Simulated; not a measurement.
# Sr4Cr2N6, PBE: a self-consistent calculation at fixed positions

Program: an electronic-structure code (development build), plane waves with its own PAW datasets. The cell is strained, with displaced atoms. It was generated, and needn't be a real material.

## Input

Lengths are in Å, energies in eV and positions fractional. Keys for the starting density, mixing and convergence are left out.

```yaml
crystal:
  lattice:
    - [5.645405, 0.000273, 0.000193]
    - [2.536597, 5.293616, 0.002227]
    - [2.460615, 0.988938, 6.027138]
  atoms:
    - { symbol: Sr, position: [0.345996, 0.050458, 0.807867] }
    - { symbol: Sr, position: [0.663887, 0.951933, 0.186848] }
    - { symbol: Sr, position: [0.096225, 0.672376, 0.6806] }
    - { symbol: Sr, position: [0.901607, 0.310806, 0.329906] }
    - { symbol: Cr, position: [0.365446, 0.557489, 0.189472] }
    - { symbol: Cr, position: [0.615062, 0.45795, 0.821757] }
    - { symbol: "N", position: [0.11616, 0.868947, 0.238235] }
    - { symbol: "N", position: [0.869803, 0.139296, 0.755318] }
    - { symbol: "N", position: [0.297568, 0.412247, 0.990329] }
    - { symbol: "N", position: [0.68586, 0.595845, 0.012731] }
    - { symbol: "N", position: [0.394704, 0.354927, 0.409634] }
    - { symbol: "N", position: [0.612984, 0.653389, 0.588056] }
kpoints:
  mp_grid: { grid: [4, 4, 3], shift: [0.0, 0.5, 0.0] }
magnetization:
  spin_polarized: false
scf:
  occupations: { method: fermi_dirac }
  lower_state_search: "off"
hamiltonian:
  pseudopotentials: { kind: paw }
  xc: pbe
basis:
  ecutwfc: 420
```

## Result

- Free energy: -23246.5353 eV per cell, -1937.2113 eV per atom (its zero depends on the PAW datasets)
- Energy extrapolated to zero smearing: -23246.5302 eV per cell
- Valence electrons: 98
- k-points at the start of the run: 24
- Spin: not polarised

Electrons near each atom are the smooth valence density's integral over a sphere (radii in Å: Sr 1.40, Cr 1.40, N 1.02). The spheres may overlap, only waves up to 11 Å⁻¹ are summed, and the values aren't ionic charges.

| Atom | Electrons |
|---|---|
| Sr 1 | 8.14 |
| Sr 2 | 8.14 |
| Sr 3 | 8.20 |
| Sr 4 | 8.20 |
| Cr 5 | 15.66 |
| Cr 6 | 15.53 |
| N 7 | 4.84 |
| N 8 | 4.77 |
| N 9 | 4.94 |
| N 10 | 4.96 |
| N 11 | 5.11 |
| N 12 | 5.03 |

Long-wave Fourier components of the smooth valence density, as its integral over the cell times exp(-iG·r), in electrons:

| h k l | d, Å | Re | Im |
|---|---|---|---|
| 0 0 1 | 6.027 | 10.6 | -0.15 |
| 0 1 0 | 5.223 | -21.9 | 0.85 |
| 1 0 0 | 4.880 | -16.1 | -0.39 |
| 1 1 1 | 4.562 | 12.4 | -1.05 |
| 1 0 1 | 4.465 | -16.9 | -1.25 |
| 1 1 0 | 4.463 | 18.6 | 0.94 |
| 0 1 1 | 4.308 | -1.49 | 0.31 |
| 0 1 -1 | 3.664 | -6.88 | 1.27 |
| 1 0 -1 | 3.354 | -2.47 | 0.52 |
| 1 1 2 | 3.147 | -4.99 | -0.01 |
| 1 -1 0 | 3.056 | 10.0 | 1.84 |
| 1 1 -1 | 3.051 | -6.57 | 1.28 |
| 0 0 2 | 3.013 | -21.8 | 0.66 |
| 1 0 2 | 2.970 | -5.86 | 0.03 |

This state isn't known to be the ground state.
